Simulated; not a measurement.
# Br9Sb2Co3, PBE: a self-consistent calculation at fixed positions

Program: an electronic-structure code (development build), plane waves with its own PAW datasets. The cell is a known structure type with other elements put in, at an estimated volume. It was generated, and needn't be a real material.

## Input

Lengths are in Å, energies in eV and positions fractional. Keys for the starting density, mixing and convergence are left out.

```yaml
crystal:
  lattice:
    - [7.323873, 0.0, 0.0]
    - [-3.661936, 6.342664, 0.0]
    - [0.0, 0.0, 8.965033]
  atoms:
    - { symbol: Br, position: [0.5, 0.5, 0.0] }
    - { symbol: Br, position: [0.5, 0.0, 0.0] }
    - { symbol: Br, position: [0.0, 0.5, 0.0] }
    - { symbol: Sb, position: [0.6667, 0.3333, 0.185] }
    - { symbol: Sb, position: [0.3333, 0.6667, 0.815] }
    - { symbol: Co, position: [0.6667, 0.3333, 0.672] }
    - { symbol: Co, position: [0.3333, 0.6667, 0.328] }
    - { symbol: Co, position: [0.0, 0.0, 0.0] }
    - { symbol: Br, position: [0.178, 0.822, 0.658] }
    - { symbol: Br, position: [0.178, 0.356, 0.658] }
    - { symbol: Br, position: [0.644, 0.822, 0.658] }
    - { symbol: Br, position: [0.822, 0.178, 0.342] }
    - { symbol: Br, position: [0.356, 0.178, 0.342] }
    - { symbol: Br, position: [0.822, 0.644, 0.342] }
kpoints:
  mp_grid: { grid: [3, 3, 2], shift: [0.0, 0.0, 0.0] }
magnetization:
  spin_polarized: false
scf:
  occupations: { method: fermi_dirac }
  lower_state_search: "off"
hamiltonian:
  pseudopotentials: { kind: paw }
  xc: pbe
basis:
  ecutwfc: 420
```

## Result

- Free energy: -53384.9202 eV per cell, -3813.2086 eV per atom (its zero depends on the PAW datasets)
- Energy extrapolated to zero smearing: -53384.1831 eV per cell
- Valence electrons: 144
- k-points at the start of the run: 8
- Spin: not polarised

Electrons near each atom are the smooth valence density's integral over a sphere (radii in Å: Br 1.40, Sb 1.40, Co 1.39). The spheres may overlap, only waves up to 11 Å⁻¹ are summed, and the values aren't ionic charges.

| Atom | Electrons |
|---|---|
| Br 1 | 6.11 |
| Br 2 | 6.11 |
| Br 3 | 6.11 |
| Sb 4 | 13.34 |
| Sb 5 | 13.34 |
| Co 6 | 15.66 |
| Co 7 | 15.66 |
| Co 8 | 15.66 |
| Br 9 | 6.14 |
| Br 10 | 6.14 |
| Br 11 | 6.14 |
| Br 12 | 6.14 |
| Br 13 | 6.14 |
| Br 14 | 6.14 |

Long-wave Fourier components of the smooth valence density, as its integral over the cell times exp(-iG·r), in electrons:

| h k l | d, Å | Re | Im |
|---|---|---|---|
| 0 0 1 | 8.965 | 10.2 | 0.00 |
| 0 1 0 | 6.343 | -15.7 | 0.00 |
| 1 0 0 | 6.343 | -15.7 | 0.00 |
| 1 -1 0 | 6.343 | -15.7 | 0.00 |
| 0 1 1 | 5.178 | 5.72 | 0.00 |
| 0 1 -1 | 5.178 | 15.7 | 0.00 |
| 1 0 1 | 5.178 | 15.7 | 0.00 |
| 1 0 -1 | 5.178 | 5.72 | 0.00 |
| 1 -1 1 | 5.178 | 5.73 | 0.00 |
| 1 -1 -1 | 5.178 | 15.7 | 0.00 |
| 0 0 2 | 4.482 | -14.4 | 0.00 |
| 1 1 0 | 3.662 | 49.8 | 0.00 |
| 2 -1 0 | 3.662 | 49.8 | 0.00 |
| 1 -2 0 | 3.662 | 49.8 | 0.00 |

This state isn't known to be the ground state.
